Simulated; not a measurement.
# S4Lu4, PBE: a self-consistent calculation at fixed positions

Program: an electronic-structure code (development build), plane waves with its own PAW datasets. The cell is strained, with displaced atoms. It was generated, and needn't be a real material.

## Input

Lengths are in Å, energies in eV and positions fractional. Keys for the starting density, mixing and convergence are left out.

```yaml
crystal:
  lattice:
    - [-2.653473, -0.005582, 2.679539]
    - [2.623839, -5.38196, 2.66107]
    - [2.574007, 5.320962, 2.588908]
  atoms:
    - { symbol: S, position: [0.994228, 0.244858, 0.755904] }
    - { symbol: S, position: [0.994945, 0.761063, 0.246344] }
    - { symbol: S, position: [0.523429, 0.25806, 0.250534] }
    - { symbol: S, position: [0.514725, 0.752156, 0.757411] }
    - { symbol: Lu, position: [0.011328, 0.9984, 0.007545] }
    - { symbol: Lu, position: [0.976222, 0.493285, 0.515079] }
    - { symbol: Lu, position: [0.517726, 0.989403, 0.493507] }
    - { symbol: Lu, position: [0.515323, 0.482672, 0.008404] }
kpoints:
  mp_grid: { grid: [5, 3, 3], shift: [0.0, 0.5, 0.5] }
magnetization:
  spin_polarized: false
scf:
  occupations: { method: fermi_dirac }
  lower_state_search: "off"
hamiltonian:
  pseudopotentials: { kind: paw }
  xc: pbe
basis:
  ecutwfc: 420
```

## Result

- Free energy: -62551.9916 eV per cell, -7818.9989 eV per atom (its zero depends on the PAW datasets)
- Energy extrapolated to zero smearing: -62551.9418 eV per cell
- Valence electrons: 124
- k-points at the start of the run: 23
- Spin: not polarised

Electrons near each atom are the smooth valence density's integral over a sphere (radii in Å: S 1.32, Lu 1.40). The spheres may overlap, only waves up to 11 Å⁻¹ are summed, and the values aren't ionic charges.

| Atom | Electrons |
|---|---|
| S 1 | 5.64 |
| S 2 | 5.65 |
| S 3 | 5.67 |
| S 4 | 5.62 |
| Lu 5 | 23.14 |
| Lu 6 | 23.10 |
| Lu 7 | 23.11 |
| Lu 8 | 23.13 |

Long-wave Fourier components of the smooth valence density, as the integral over the cell of the density times exp(-iG·r), in electrons:

| h k l | d, Å | Re | Im |
|---|---|---|---|
| 0 1 0 | 6.126 | 0.43 | -1.68 |
| 0 0 1 | 6.033 | 0.58 | -1.05 |
| 0 1 -1 | 5.351 | 0.07 | 0.20 |
| 1 0 0 | 3.771 | -0.01 | 6.68 |
| 0 1 1 | 3.693 | 0.11 | -4.65 |
| 0 2 -1 | 3.233 | -1.48 | 1.21 |
| 1 1 0 | 3.225 | 0.93 | -3.54 |
| 1 0 1 | 3.207 | 0.27 | -1.72 |
| 1 -1 0 | 3.197 | 0.21 | -3.83 |
| 0 1 -2 | 3.192 | 0.51 | -6.32 |
| 1 0 -1 | 3.188 | 0.25 | -6.64 |
| 1 1 -1 | 3.087 | 58.0 | 4.98 |
| 1 -1 1 | 3.078 | 57.9 | -8.53 |
| 0 2 0 | 3.063 | 58.0 | 8.52 |

This state isn't known to be the ground state.
